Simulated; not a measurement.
# NaNbO3, a composed functional: a self-consistent calculation at fixed positions

Program: an electronic-structure code (development build), plane waves with its own PAW datasets. The cell is disordered. It was generated, and needn't be a real material.

## Input

Lengths are in Å, energies in eV and positions fractional. Keys for the starting density, mixing and convergence are left out.

```yaml
crystal:
  lattice:
    - [4.117856, -0.050076, -0.33071]
    - [-0.609021, 3.739025, -0.599648]
    - [0.188437, -0.250296, 4.219907]
  atoms:
    - { symbol: Na, position: [0.00365, 0.126901, 0.317942] }
    - { symbol: Nb, position: [0.497458, 0.01322, 0.784303] }
    - { symbol: O, position: [0.55027, 0.425504, 0.40443] }
    - { symbol: O, position: [0.195866, 0.487391, 0.893658] }
    - { symbol: O, position: [0.420951, 0.755455, 0.230547] }
kpoints:
  mp_grid: { grid: [5, 5, 5], shift: [0.5, 0.0, 0.5] }
magnetization:
  spin_polarized: false
scf:
  occupations: { method: gaussian, width: 0.0611 }
  lower_state_search: "off"
hamiltonian:
  pseudopotentials: { kind: paw }
  xc: { exchange: { b88: 0.53, pbe: 0.47 }, correlation: pbe }
basis:
  ecutwfc: 420
```

## Result

- Free energy: -7745.1760 eV per cell, -1549.0352 eV per atom (its zero depends on the PAW datasets)
- Energy extrapolated to zero smearing: -7745.1742 eV per cell
- Valence electrons: 40
- k-points at the start of the run: 63
- Spin: not polarised

Electrons near each atom are the smooth valence density's integral over a sphere (radii in Å: Na 1.40, Nb 1.40, O 0.95). The spheres may overlap, only waves up to 11 Å⁻¹ are summed, and the values aren't ionic charges.

| Atom | Electrons |
|---|---|
| Na 1 | 8.52 |
| Nb 2 | 10.95 |
| O 3 | 5.51 |
| O 4 | 5.49 |
| O 5 | 5.53 |

Long-wave Fourier components of the smooth valence density, as the integral over the cell of the density times exp(-iG·r), in electrons:

| h k l | d, Å | Re | Im |
|---|---|---|---|
| 0 0 1 | 4.117 | -0.91 | -2.96 |
| 1 0 0 | 4.069 | -8.84 | -5.97 |
| 0 1 0 | 3.687 | 4.00 | -3.66 |
| 0 1 -1 | 3.125 | -0.22 | 2.08 |
| 1 0 -1 | 3.004 | -1.31 | 0.86 |
| 1 -1 0 | 2.997 | -2.15 | 8.75 |
| 1 0 1 | 2.795 | 1.27 | -9.53 |
| 1 -1 1 | 2.592 | -2.54 | -5.90 |
| 1 1 0 | 2.527 | 2.48 | -3.51 |
| 0 1 1 | 2.479 | -1.35 | 4.08 |
| 1 1 -1 | 2.378 | 2.50 | 16.6 |
| 1 -1 -1 | 2.282 | -9.24 | 11.8 |
| 0 0 2 | 2.058 | -8.38 | 10.9 |
| 2 0 0 | 2.035 | 11.0 | -1.24 |

This state isn't known to be the ground state.
